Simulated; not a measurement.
# B4N8, PBE: a self-consistent calculation at fixed positions

Program: an electronic-structure code (development build), plane waves with its own PAW datasets. The cell is a known structure type with other elements put in, then strained and with its atoms displaced. It was generated, and needn't be a real material.

## Input

Lengths are in Å, energies in eV and positions fractional. Keys for the starting density, mixing and convergence are left out.

```yaml
crystal:
  lattice:
    - [3.711132, 0.002514, -0.039517]
    - [0.002514, 3.660462, 0.020229]
    - [-0.039517, 0.020229, 3.669525]
  atoms:
    - { symbol: B, position: [0.526706, 0.464557, 0.518853] }
    - { symbol: B, position: [0.962247, 0.517199, 0.941916] }
    - { symbol: B, position: [0.97371, 0.96471, 0.47755] }
    - { symbol: B, position: [0.487254, 0.028551, 0.024367] }
    - { symbol: "N", position: [0.594267, 0.382597, 0.896468] }
    - { symbol: "N", position: [0.854065, 0.594078, 0.37272] }
    - { symbol: "N", position: [0.084481, 0.112889, 0.123523] }
    - { symbol: "N", position: [0.41825, 0.910214, 0.573404] }
    - { symbol: "N", position: [0.418951, 0.623073, 0.083565] }
    - { symbol: "N", position: [0.118361, 0.408287, 0.624438] }
    - { symbol: "N", position: [0.894652, 0.956239, 0.886258] }
    - { symbol: "N", position: [0.54074, 0.125302, 0.412163] }
kpoints:
  mp_grid: { grid: [5, 5, 5], shift: [0.0, 0.5, 0.5] }
magnetization:
  spin_polarized: false
scf:
  occupations: { method: fermi_dirac }
  lower_state_search: "off"
hamiltonian:
  pseudopotentials: { kind: paw }
  xc: pbe
basis:
  ecutwfc: 420
```

## Result

- Free energy: -3670.3322 eV per cell, -305.8610 eV per atom (its zero depends on the PAW datasets)
- Energy extrapolated to zero smearing: -3670.2793 eV per cell
- Valence electrons: 52
- k-points at the start of the run: 63
- Spin: not polarised

Electrons near each atom are the smooth valence density's integral over a sphere (radii in Å: B 1.15, N 1.02). The spheres may overlap, only waves up to 11 Å⁻¹ are summed, and the values aren't ionic charges.

| Atom | Electrons |
|---|---|
| B 1 | 6.34 |
| B 2 | 5.40 |
| B 3 | 5.14 |
| B 4 | 5.65 |
| N 5 | 6.35 |
| N 6 | 5.81 |
| N 7 | 6.13 |
| N 8 | 6.45 |
| N 9 | 5.83 |
| N 10 | 5.73 |
| N 11 | 6.08 |
| N 12 | 6.89 |

Long-wave Fourier components of the smooth valence density, as its integral over the cell times exp(-iG·r), in electrons:

| h k l | d, Å | Re | Im |
|---|---|---|---|
| 1 0 0 | 3.711 | -2.14 | 1.05 |
| 0 0 1 | 3.669 | -0.21 | 0.20 |
| 0 1 0 | 3.660 | 0.45 | -2.08 |
| 1 0 -1 | 2.637 | 1.26 | 0.20 |
| 1 1 0 | 2.608 | -0.22 | -0.78 |
| 0 1 1 | 2.606 | 0.62 | -1.04 |
| 1 -1 0 | 2.604 | 0.74 | -1.04 |
| 1 0 1 | 2.581 | 1.34 | 1.01 |
| 0 1 -1 | 2.577 | -1.11 | 0.53 |
| 1 -1 -1 | 2.147 | 7.44 | 2.62 |
| 1 1 -1 | 2.133 | 9.66 | -0.99 |
| 1 1 1 | 2.118 | 5.59 | 0.23 |
| 1 -1 1 | 2.101 | 4.07 | 1.29 |
| 2 0 0 | 1.855 | 6.95 | 0.84 |

This state isn't known to be the ground state.
